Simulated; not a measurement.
# Bi8Ga2Pd2, PBE: a self-consistent calculation at fixed positions

Program: an electronic-structure code (development build), plane waves with its own PAW datasets. The cell is a known structure type with other elements put in, at an estimated volume. It was generated, and needn't be a real material.

## Input

Lengths are in Å, energies in eV and positions fractional. Keys for the starting density, mixing and convergence are left out.

```yaml
crystal:
  lattice:
    - [2.79607989, 8.38823967, -5.25047061]
    - [5.59215978, 0.0, 0.0]
    - [-2.79607989, 2.79607989, 5.25047061]
  atoms:
    - { symbol: Bi, position: [0.442415, 0.62495, 0.194635] }
    - { symbol: Bi, position: [0.942415, 0.62495, 0.694635] }
    - { symbol: Bi, position: [0.063635, 0.88483, 0.311415] }
    - { symbol: Bi, position: [0.563635, 0.88483, 0.811415] }
    - { symbol: Bi, position: [0.181475, 0.12727, 0.933695] }
    - { symbol: Bi, position: [0.681475, 0.12727, 0.433695] }
    - { symbol: Bi, position: [0.312475, 0.36295, 0.560255] }
    - { symbol: Bi, position: [0.812475, 0.36295, 0.060255] }
    - { symbol: Ga, position: [0.125, 0.25, 0.625] }
    - { symbol: Ga, position: [0.625, 0.25, 0.125] }
    - { symbol: Pd, position: [0.25, 0.5, 0.25], spin: 1.0 }
    - { symbol: Pd, position: [0.75, 0.5, 0.75], spin: 1.0 }
kpoints:
  mp_grid: { grid: [2, 4, 3], shift: [0.5, 0.0, 0.0] }
magnetization:
  spin_polarized: true
scf:
  occupations: { method: methfessel_paxton, width: 0.0313 }
hamiltonian:
  pseudopotentials: { kind: paw }
  xc: pbe
basis:
  ecutwfc: 420
```

## Result

- Free energy: -120671.3666 eV per cell, -10055.9472 eV per atom (its zero depends on the PAW datasets)
- Energy extrapolated to zero smearing: -120671.3666 eV per cell
- Valence electrons: 182
- k-points at the start of the run: 12
- Spin: collinear, with every site's spin moment under 0.01 μB

Electrons near each atom are the smooth valence density's integral over a sphere (radii in Å: Bi 1.40, Ga 1.40, Pd 1.40). The spheres may overlap, only waves up to 11 Å⁻¹ are summed, and the values aren't ionic charges.

| Atom | Electrons |
|---|---|
| Bi 1 | 13.04 |
| Bi 2 | 13.04 |
| Bi 3 | 13.05 |
| Bi 4 | 13.05 |
| Bi 5 | 13.05 |
| Bi 6 | 13.05 |
| Bi 7 | 13.05 |
| Bi 8 | 13.05 |
| Ga 9 | 13.10 |
| Ga 10 | 13.10 |
| Pd 11 | 18.01 |
| Pd 12 | 18.01 |

Long-wave Fourier components of the smooth valence density, as its integral over the cell times exp(-iG·r), in electrons:

| h k l | d, Å | Re | Im |
|---|---|---|---|
| 1 0 -1 | 5.250 | 9.57 | -0.01 |
| 2 0 0 | 4.936 | -28.3 | -24.7 |
| 0 1 0 | 4.936 | -28.3 | -24.7 |
| 1 0 1 | 4.936 | -28.3 | 24.7 |
| 1 1 -1 | 4.936 | -28.3 | 24.7 |
| 1 -1 1 | 3.954 | 6.93 | 0.01 |
| 2 1 0 | 3.954 | 6.96 | 0.00 |
| 1 1 1 | 3.159 | 43.0 | -66.1 |
| 2 -1 0 | 3.159 | 43.0 | -66.1 |
| 0 1 -2 | 3.159 | 43.0 | -66.1 |
| 3 1 -1 | 3.159 | 43.0 | 66.1 |
| 1 -1 -1 | 2.967 | -24.4 | -16.5 |
| 3 0 -1 | 2.967 | -24.5 | 16.5 |
| 0 0 2 | 2.967 | -24.4 | -16.5 |

This state isn't known to be the ground state.
